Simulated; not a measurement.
# Te6Rb2Hf2Au2, a composed functional: a self-consistent calculation at fixed positions

Program: an electronic-structure code (development build), plane waves with its own PAW datasets. The cell is a known structure type with other elements put in, at an estimated volume, with no exact symmetry. It was generated, and needn't be a real material.

## Input

Lengths are in Å, energies in eV and positions fractional. Keys for the starting density, mixing and convergence are left out.

```yaml
crystal:
  lattice:
    - [9.02702302, 0.05362592, -0.10528546]
    - [0.02513259, 4.19248336, -0.12707742]
    - [-4.11204901, -0.32856944, 9.79656793]
  atoms:
    - { symbol: Te, position: [0.101793, 0.781613, 0.863992] }
    - { symbol: Te, position: [0.907964, 0.245554, 0.143228] }
    - { symbol: Rb, position: [0.73681, 0.252971, 0.709017] }
    - { symbol: Rb, position: [0.259423, 0.738344, 0.272878] }
    - { symbol: Te, position: [0.452976, 0.261169, 0.139737] }
    - { symbol: Te, position: [0.556135, 0.756753, 0.878341] }
    - { symbol: Hf, position: [0.689822, 0.745474, 0.160022] }
    - { symbol: Hf, position: [0.305453, 0.270229, 0.838345] }
    - { symbol: Te, position: [0.736209, 0.728049, 0.427517] }
    - { symbol: Te, position: [0.265147, 0.258815, 0.56472] }
    - { symbol: Au, position: [0.073397, 0.771144, 0.607924] }
    - { symbol: Au, position: [0.925723, 0.266949, 0.400152] }
kpoints:
  mp_grid: { grid: [2, 4, 2], shift: [0.5, 0.5, 0.5] }
magnetization:
  spin_polarized: false
scf:
  occupations: { method: fermi_dirac }
  lower_state_search: "off"
hamiltonian:
  pseudopotentials: { kind: paw }
  xc: { exchange: { b88: 0.28, pbe: 0.72 }, correlation: pbe }
basis:
  ecutwfc: 420
```

## Result

- Free energy: -106249.9519 eV per cell, -8854.1627 eV per atom (its zero depends on the PAW datasets)
- Energy extrapolated to zero smearing: -106249.9404 eV per cell
- Valence electrons: 204
- k-points at the start of the run: 8
- Spin: not polarised

Electrons near each atom are the smooth valence density's integral over a sphere (radii in Å: Te 1.40, Rb 1.40, Hf 1.40, Au 1.40). The spheres may overlap, only waves up to 11 Å⁻¹ are summed, and the values aren't ionic charges.

| Atom | Electrons |
|---|---|
| Te 1 | 14.25 |
| Te 2 | 14.22 |
| Rb 3 | 7.47 |
| Rb 4 | 7.48 |
| Te 5 | 14.26 |
| Te 6 | 14.28 |
| Hf 7 | 23.91 |
| Hf 8 | 23.85 |
| Te 9 | 14.25 |
| Te 10 | 14.18 |
| Au 11 | 17.89 |
| Au 12 | 17.92 |

Long-wave Fourier components of the smooth valence density, as its integral over the cell times exp(-iG·r), in electrons:

| h k l | d, Å | Re | Im |
|---|---|---|---|
| 0 0 1 | 9.734 | 6.82 | -1.61 |
| 1 0 0 | 8.282 | 6.84 | -0.12 |
| 1 0 -1 | 8.094 | -86.3 | -2.20 |
| 1 0 1 | 5.345 | 15.3 | 0.87 |
| 1 0 -2 | 5.195 | -3.75 | 1.08 |
| 0 0 2 | 4.867 | -12.3 | -0.74 |
| 2 0 -1 | 4.511 | -7.24 | -1.07 |
| 0 1 0 | 4.186 | -3.28 | -0.19 |
| 2 0 0 | 4.141 | -20.7 | -2.45 |
| 2 0 -2 | 4.047 | 18.2 | 1.81 |
| 0 1 -1 | 3.934 | -1.02 | -0.68 |
| 1 1 -1 | 3.778 | 21.9 | -1.49 |
| 0 1 1 | 3.763 | 4.37 | 6.24 |
| 1 -1 0 | 3.756 | 34.3 | -0.26 |

This state isn't known to be the ground state.
